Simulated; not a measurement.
# Ti2Pb6, LDA with spin-orbit coupling: a self-consistent calculation at fixed positions

Program: an electronic-structure code (development build), plane waves with its own PAW datasets. The cell is a known structure type with other elements put in, at an estimated volume. It was generated, and needn't be a real material.

## Input

Lengths are in Å, energies in eV and positions fractional. Keys for the starting density, mixing and convergence are left out.

```yaml
crystal:
  lattice:
    - [6.18554737, 0.0, 0.0]
    - [-3.09277368, 5.35684194, 0.0]
    - [-3.09277368, 1.78561431, 5.48460653]
  atoms:
    - { symbol: Ti, position: [0.0, 0.0, 0.0], spin: 1, spin_axis: [-0.47255, 0.27283, 0.83801] }
    - { symbol: Ti, position: [0.5, 0.5, 0.5], spin: 1, spin_axis: [-0.47255, 0.27283, 0.83801] }
    - { symbol: Pb, position: [0.88, 0.75, 0.75] }
    - { symbol: Pb, position: [0.25, 0.38, 0.75] }
    - { symbol: Pb, position: [0.62, 0.12, 0.75] }
    - { symbol: Pb, position: [0.12, 0.25, 0.25] }
    - { symbol: Pb, position: [0.75, 0.62, 0.25] }
    - { symbol: Pb, position: [0.38, 0.88, 0.25] }
kpoints:
  mp_grid: { grid: [4, 4, 4], shift: [0.0, 0.0, 0.5] }
magnetization:
  noncollinear: true
  spin_orbit: true
scf:
  occupations: { method: fermi_dirac }
hamiltonian:
  pseudopotentials: { kind: paw_fr }
  xc: lda
basis:
  ecutwfc: 420
```

## Result

- Free energy: -74727.0312 eV per cell, -9340.8789 eV per atom (its zero depends on the PAW datasets)
- Energy extrapolated to zero smearing: -74726.9307 eV per cell
- Valence electrons: 108
- k-points at the start of the run: 32
- Spin: spinor wavefunctions, with every site's spin moment under 0.01 μB

Electrons near each atom are the smooth valence density's integral over a sphere (radii in Å: Ti 1.40, Pb 1.40). The spheres may overlap, only waves up to 11 Å⁻¹ are summed, and the values aren't ionic charges.

| Atom | Electrons |
|---|---|
| Ti 1 | 12.28 |
| Ti 2 | 12.28 |
| Pb 3 | 12.43 |
| Pb 4 | 12.43 |
| Pb 5 | 12.43 |
| Pb 6 | 12.43 |
| Pb 7 | 12.43 |
| Pb 8 | 12.43 |

Long-wave Fourier components of the smooth valence density, as its integral over the cell times exp(-iG·r), in electrons:

| h k l | d, Å | Re | Im |
|---|---|---|---|
| 0 1 1 | 4.489 | 26.7 | 0.00 |
| 1 0 -1 | 4.489 | 26.7 | 0.00 |
| 1 -1 0 | 4.489 | 26.7 | 0.00 |
| 1 0 1 | 3.263 | 9.90 | 0.00 |
| 1 -1 -2 | 3.263 | 9.90 | 0.00 |
| 0 1 -1 | 3.263 | 9.90 | 0.00 |
| 1 1 0 | 3.093 | -6.89 | 0.00 |
| 1 -2 -1 | 3.093 | -6.89 | 0.00 |
| 2 -1 -1 | 3.093 | -6.89 | 0.00 |
| 0 0 2 | 2.742 | -26.9 | 0.00 |
| 1 1 1 | 2.694 | -32.5 | 0.00 |
| 1 -2 -2 | 2.694 | 32.5 | 0.00 |
| 1 1 -1 | 2.694 | 32.5 | 0.00 |
| 1 -2 0 | 2.694 | -32.5 | 0.00 |

This state isn't known to be the ground state.
